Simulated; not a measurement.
# Os4Tb2Ge2Ni, r2SCAN: a self-consistent calculation at fixed positions

Program: an electronic-structure code (development build), plane waves with its own PAW datasets. The cell is a known structure type with other elements put in, then strained and with its atoms displaced. It was generated, and needn't be a real material.

## Input

Lengths are in Å, energies in eV and positions fractional. Keys for the starting density, mixing and convergence are left out.

```yaml
crystal:
  lattice:
    - [-0.010503, 4.185455, 0.009189]
    - [4.16095, -0.010503, 0.051488]
    - [1.95478, 2.065982, -9.69369]
  atoms:
    - { symbol: Os, position: [0.047014, 0.543378, 0.869842] }
    - { symbol: Os, position: [0.592668, 0.091597, 0.860762] }
    - { symbol: Os, position: [0.965242, 0.433386, 0.146384] }
    - { symbol: Os, position: [0.392329, 0.937724, 0.134108] }
    - { symbol: Tb, position: [0.209127, 0.17155, 0.622421] }
    - { symbol: Tb, position: [0.775895, 0.80338, 0.380942] }
    - { symbol: Ge, position: [0.314391, 0.330638, 0.334903] }
    - { symbol: Ge, position: [0.705485, 0.653209, 0.6862] }
    - { symbol: Ni, position: [0.015208, 0.986611, 0.994243] }
kpoints:
  mp_grid: { grid: [5, 5, 2], shift: [0.0, 0.5, 0.5] }
magnetization:
  spin_polarized: false
scf:
  occupations: { method: fermi_dirac }
hamiltonian:
  pseudopotentials: { kind: paw }
  xc: r2scan
basis:
  ecutwfc: 500
```

## Result

- Free energy: -79942.4575 eV per cell, -8882.4953 eV per atom (its zero depends on the PAW datasets)
- Energy extrapolated to zero smearing: -79942.2216 eV per cell
- Valence electrons: 148
- k-points at the start of the run: 25
- Spin: not polarised

Electrons near each atom are the smooth valence density's integral over a sphere (radii in Å: Os 1.40, Tb 1.40, Ge 1.40, Ni 1.38). The spheres may overlap, only waves up to 11 Å⁻¹ are summed, and the values aren't ionic charges.

| Atom | Electrons |
|---|---|
| Os 1 | 14.83 |
| Os 2 | 14.83 |
| Os 3 | 14.79 |
| Os 4 | 14.75 |
| Tb 5 | 16.88 |
| Tb 6 | 16.87 |
| Ge 7 | 13.16 |
| Ge 8 | 13.21 |
| Ni 9 | 18.51 |

Long-wave Fourier components of the smooth valence density, as its integral over the cell times exp(-iG·r), in electrons:

| h k l | d, Å | Re | Im |
|---|---|---|---|
| 0 0 1 | 9.722 | 18.7 | 1.03 |
| 0 0 2 | 4.861 | -4.47 | 3.33 |
| 1 0 0 | 4.096 | 17.3 | -2.48 |
| 0 1 0 | 4.089 | 13.4 | -1.93 |
| 1 0 1 | 4.088 | 11.0 | -1.51 |
| 0 1 1 | 4.047 | 14.4 | 0.61 |
| 0 1 -1 | 3.541 | 9.05 | -0.44 |
| 1 0 -1 | 3.523 | 21.4 | -2.98 |
| 1 0 2 | 3.509 | 1.49 | -5.99 |
| 0 1 2 | 3.462 | 15.4 | -1.06 |
| 0 0 3 | 3.241 | 16.5 | -1.20 |
| 1 -1 0 | 2.958 | 19.3 | -5.76 |
| 1 1 1 | 2.943 | 20.4 | 2.22 |
| 0 1 -2 | 2.877 | 25.3 | 3.72 |

This state isn't known to be the ground state.
